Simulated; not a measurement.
# Mn2S2CaAuO2, r2SCAN +U: a self-consistent calculation at fixed positions

Program: an electronic-structure code (development build), plane waves with its own PAW datasets. The cell is a stack of two films. It was generated, and needn't be a real material.

## Input

Lengths are in Å, energies in eV and positions fractional. Keys for the starting density, mixing and convergence are left out.

```yaml
crystal:
  lattice:
    - [3.886298, -0.014282, -0.037309]
    - [0.013252, -3.614636, 0.0013]
    - [-0.091373, -0.003431, 9.496276]
  atoms:
    - { symbol: Mn, position: [0.097177, 0.019753, 0.132344], spin: 4.5 }
    - { symbol: Mn, position: [0.584966, 0.551488, 0.410337], spin: -4.5 }
    - { symbol: S, position: [0.610317, 0.54282, 0.121351] }
    - { symbol: S, position: [0.115672, 0.086644, 0.389315] }
    - { symbol: Ca, position: [0.465276, 0.626382, 0.860474] }
    - { symbol: Au, position: [0.979385, 0.048489, 0.655518] }
    - { symbol: O, position: [0.484667, 0.081153, 0.655926] }
    - { symbol: O, position: [0.002515, 0.082454, 0.864868] }
kpoints:
  mp_grid: { grid: [5, 5, 2], shift: [0.5, 0.5, 0.5] }
magnetization:
  spin_polarized: true
scf:
  occupations: { method: cold, width: 0.2631 }
hamiltonian:
  pseudopotentials: { kind: paw }
  xc: r2scan
  hubbard:
    projectors: all-electron-ortho-atomic
    sites: [{ species: Mn, l: d, u_eff: 6.69 }]
basis:
  ecutwfc: 500
```

## Result

- Free energy: -25743.3135 eV per cell, -3217.9142 eV per atom (its zero depends on the PAW datasets)
- Energy extrapolated to zero smearing: -25743.3075 eV per cell
- Valence electrons: 83
- k-points at the start of the run: 25
- Spin: collinear
- Total spin moment of the cell: about 0.1 μB

Electrons near each atom are the smooth valence density's integral over a sphere (radii in Å: Mn 1.40, S 1.32, Ca 1.40, Au 1.40, O 0.95). The spheres may overlap, only waves up to 11 Å⁻¹ are summed, and the values aren't ionic charges. The spin moments are the program's own, from other spheres that don't overlap.

| Atom | Electrons | Spin moment, μB |
|---|---|---|
| Mn 1 | 13.79 | 4.52 |
| Mn 2 | 13.65 | -4.56 |
| S 3 | 5.51 | 0.01 |
| S 4 | 5.51 | 0.01 |
| Ca 5 | 8.47 | 0.00 |
| Au 6 | 18.34 | 0.02 |
| O 7 | 5.78 | 0.00 |
| O 8 | 5.65 | 0.02 |

Long-wave Fourier components of the smooth valence density, as its integral over the cell times exp(-iG·r), in electrons:

| h k l | d, Å | Re | Im |
|---|---|---|---|
| 0 0 1 | 9.495 | -6.21 | 5.74 |
| 0 0 2 | 4.747 | -4.69 | -7.75 |
| 1 0 0 | 3.886 | 6.75 | -1.07 |
| 1 0 -1 | 3.621 | 6.58 | -11.7 |
| 0 1 0 | 3.615 | 17.0 | -2.98 |
| 1 0 1 | 3.572 | 3.53 | -3.04 |
| 0 1 1 | 3.379 | 6.47 | 14.1 |
| 0 1 -1 | 3.377 | -1.36 | -8.59 |
| 0 0 3 | 3.165 | -0.08 | -12.5 |
| 1 0 -2 | 3.036 | -1.76 | 22.3 |
| 1 0 2 | 2.979 | -11.3 | -17.3 |
| 0 1 2 | 2.877 | -18.8 | -24.4 |
| 0 1 -2 | 2.875 | -1.12 | 30.2 |
| 1 1 0 | 2.656 | 29.3 | -22.2 |

This state isn't known to be the ground state.
